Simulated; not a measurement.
# Dy2Cs2Se6Zn2, PBE: a self-consistent calculation at fixed positions

Program: an electronic-structure code (development build), plane waves with its own PAW datasets. The cell is a slab in vacuum. It was generated, and needn't be a real material.

## Input

Lengths are in Å, energies in eV and positions fractional. Keys for the starting density, mixing and convergence are left out.

```yaml
crystal:
  lattice:
    - [4.100811, 0.0, 0.0]
    - [2.02743, 7.807965, 0.0]
    - [0.0, 0.0, 18.045876]
  atoms:
    - { symbol: Dy, position: [0.981202, 0.028877, 0.089858] }
    - { symbol: Dy, position: [0.009258, 0.017283, 0.396105] }
    - { symbol: Cs, position: [0.704704, 0.519836, 0.540927] }
    - { symbol: Cs, position: [0.242226, 0.502871, 0.236584] }
    - { symbol: Se, position: [0.383265, 0.247075, 0.059183] }
    - { symbol: Se, position: [0.59354, 0.766273, 0.350525] }
    - { symbol: Se, position: [0.606915, 0.781964, 0.131536] }
    - { symbol: Se, position: [0.373501, 0.244416, 0.426452] }
    - { symbol: Se, position: [0.088781, 0.862403, 0.537145] }
    - { symbol: Se, position: [0.933538, 0.130259, 0.244041] }
    - { symbol: Zn, position: [0.515627, 0.071084, 0.544805] }
    - { symbol: Zn, position: [0.557291, 0.90406, 0.242021] }
kpoints:
  mp_grid: { grid: [5, 3, 1], shift: [0.0, 0.0, 0.0] }
magnetization:
  spin_polarized: false
scf:
  occupations: { method: fermi_dirac }
  lower_state_search: "off"
hamiltonian:
  pseudopotentials: { kind: paw }
  xc: pbe
basis:
  ecutwfc: 420
```

## Result

- Free energy: -72010.4011 eV per cell, -6000.8668 eV per atom (its zero depends on the PAW datasets)
- Energy extrapolated to zero smearing: -72009.6040 eV per cell
- Valence electrons: 178
- k-points at the start of the run: 8
- Spin: not polarised

Electrons near each atom are the smooth valence density's integral over a sphere (radii in Å: Dy 1.40, Cs 1.40, Se 1.40, Zn 1.40). The spheres may overlap, only waves up to 11 Å⁻¹ are summed, and the values aren't ionic charges.

| Atom | Electrons |
|---|---|
| Dy 1 | 17.87 |
| Dy 2 | 17.91 |
| Cs 3 | 6.69 |
| Cs 4 | 6.70 |
| Se 5 | 14.99 |
| Se 6 | 15.15 |
| Se 7 | 15.15 |
| Se 8 | 15.08 |
| Se 9 | 15.02 |
| Se 10 | 15.03 |
| Zn 11 | 11.04 |
| Zn 12 | 11.58 |

Long-wave Fourier components of the smooth valence density, as its integral over the cell times exp(-iG·r), in electrons:

| h k l | d, Å | Re | Im |
|---|---|---|---|
| 0 0 1 | 18.046 | -30.2 | -86.9 |
| 0 0 2 | 9.023 | 23.3 | -17.9 |
| 0 1 0 | 7.808 | 66.2 | -2.65 |
| 0 1 1 | 7.166 | -8.75 | -41.1 |
| 0 1 -1 | 7.166 | -12.2 | 24.8 |
| 0 0 3 | 6.015 | -17.4 | -20.7 |
| 0 1 2 | 5.904 | 14.0 | -22.7 |
| 0 1 -2 | 5.904 | 6.23 | -8.97 |
| 0 1 3 | 4.765 | -23.9 | -19.2 |
| 0 1 -3 | 4.765 | 10.9 | 5.92 |
| 0 0 4 | 4.511 | -7.39 | -28.8 |
| 1 0 0 | 3.969 | -6.40 | 0.79 |
| 1 1 0 | 3.963 | 0.56 | -1.95 |
| 0 1 4 | 3.906 | 0.79 | -29.7 |

This state isn't known to be the ground state.
